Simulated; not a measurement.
# Zn4Ag4F12Co, a composed functional: a self-consistent calculation at fixed positions

Program: an electronic-structure code (development build), plane waves with its own PAW datasets. The cell is a crystal's, with a point defect. It was generated, and needn't be a real material.

## Input

Lengths are in Å, energies in eV and positions fractional. Keys for the starting density, mixing and convergence are left out.

```yaml
crystal:
  lattice:
    - [3.995421, 0.025388, -3.973725]
    - [0.029756, 8.043131, -0.021021]
    - [3.993924, 0.004368, 3.972229]
  atoms:
    - { symbol: Zn, position: [0.016883, 0.242393, 0.492776] }
    - { symbol: Zn, position: [0.012987, 0.73935, 0.490748] }
    - { symbol: Zn, position: [0.510616, 0.239555, 0.000725] }
    - { symbol: Zn, position: [0.487844, 0.756305, 0.001845] }
    - { symbol: Ag, position: [0.014357, 0.983401, 0.988496] }
    - { symbol: Ag, position: [0.011035, 0.501858, 0.020669] }
    - { symbol: Ag, position: [0.495661, 0.000932, 0.47127] }
    - { symbol: Ag, position: [0.510748, 0.50058, 0.503687] }
    - { symbol: F, position: [0.231422, 0.251196, 0.242235] }
    - { symbol: F, position: [0.232444, 0.747193, 0.259614] }
    - { symbol: F, position: [0.766857, 0.253372, 0.751102] }
    - { symbol: F, position: [0.748244, 0.75902, 0.750968] }
    - { symbol: F, position: [0.234095, 0.26058, 0.739818] }
    - { symbol: F, position: [0.249959, 0.739319, 0.756284] }
    - { symbol: F, position: [0.738598, 0.233678, 0.211014] }
    - { symbol: F, position: [0.74529, 0.758157, 0.257051] }
    - { symbol: F, position: [0.981547, 0.999306, 0.492539] }
    - { symbol: F, position: [0.986218, 0.521576, 0.509557] }
    - { symbol: F, position: [0.543311, 0.000187, 0.99049] }
    - { symbol: F, position: [0.499289, 0.514567, 0.028204] }
    - { symbol: Co, position: [0.838323, 0.906291, 0.646218], spin: 3.0 }
kpoints:
  mp_grid: { grid: [3, 3, 3], shift: [0.5, 0.5, 0.0] }
magnetization:
  spin_polarized: true
scf:
  occupations: { method: gaussian, width: 0.0432 }
hamiltonian:
  pseudopotentials: { kind: paw }
  xc: { exchange: rpbe, correlation: pbe }
total_charge: -1
basis:
  ecutwfc: 420
```

## Result

- Free energy: -58522.8670 eV per cell, -2786.8032 eV per atom (its zero depends on the PAW datasets)
- Energy extrapolated to zero smearing: -58522.8644 eV per cell
- Valence electrons: 226
- k-points at the start of the run: 14
- Spin: collinear

Electrons near each atom are the smooth valence density's integral over a sphere (radii in Å: Zn 1.40, Ag 1.40, F 0.96, Co 1.39). The spheres may overlap, only waves up to 11 Å⁻¹ are summed, and the values aren't ionic charges. The spin moments are the program's own, from other spheres that don't overlap.

| Atom | Electrons | Spin moment, μB |
|---|---|---|
| Zn 1 | 11.92 | 0.01 |
| Zn 2 | 13.39 | 0.00 |
| Zn 3 | 12.01 | 0.00 |
| Zn 4 | 11.83 | 0.01 |
| Ag 5 | 18.05 | 0.00 |
| Ag 6 | 17.78 | 0.00 |
| Ag 7 | 18.03 | 0.00 |
| Ag 8 | 17.78 | 0.00 |
| F 9 | 6.75 | 0.00 |
| F 10 | 6.79 | 0.00 |
| F 11 | 6.74 | 0.00 |
| F 12 | 7.30 | 0.07 |
| F 13 | 6.74 | 0.00 |
| F 14 | 6.76 | 0.00 |
| F 15 | 6.78 | 0.00 |
| F 16 | 6.75 | 0.00 |
| F 17 | 7.36 | 0.07 |
| F 18 | 6.78 | 0.00 |
| F 19 | 6.76 | 0.00 |
| F 20 | 6.72 | 0.00 |
| Co 21 | 22.50 | 0.81 |

Long-wave Fourier components of the smooth valence density, as its integral over the cell times exp(-iG·r), in electrons:

| h k l | d, Å | Re | Im |
|---|---|---|---|
| 0 1 0 | 8.043 | 14.6 | 12.6 |
| 1 0 0 | 5.635 | 10.2 | 12.2 |
| 0 0 1 | 5.633 | -8.11 | 7.01 |
| 1 1 0 | 4.635 | -0.51 | 18.2 |
| 0 1 1 | 4.617 | -11.8 | 3.92 |
| 0 1 -1 | 4.611 | 0.40 | -14.6 |
| 1 -1 0 | 4.596 | 10.8 | 7.42 |
| 0 2 0 | 4.021 | 2.45 | 10.5 |
| 1 0 1 | 3.995 | -17.3 | 1.17 |
| 1 0 -1 | 3.973 | 2.39 | -14.6 |
| 1 1 1 | 3.588 | -6.39 | -1.70 |
| 1 1 -1 | 3.570 | 12.3 | -9.19 |
| 1 -1 1 | 3.567 | -17.3 | 12.2 |
| 1 -1 -1 | 3.555 | -6.18 | -14.4 |

This state isn't known to be the ground state.
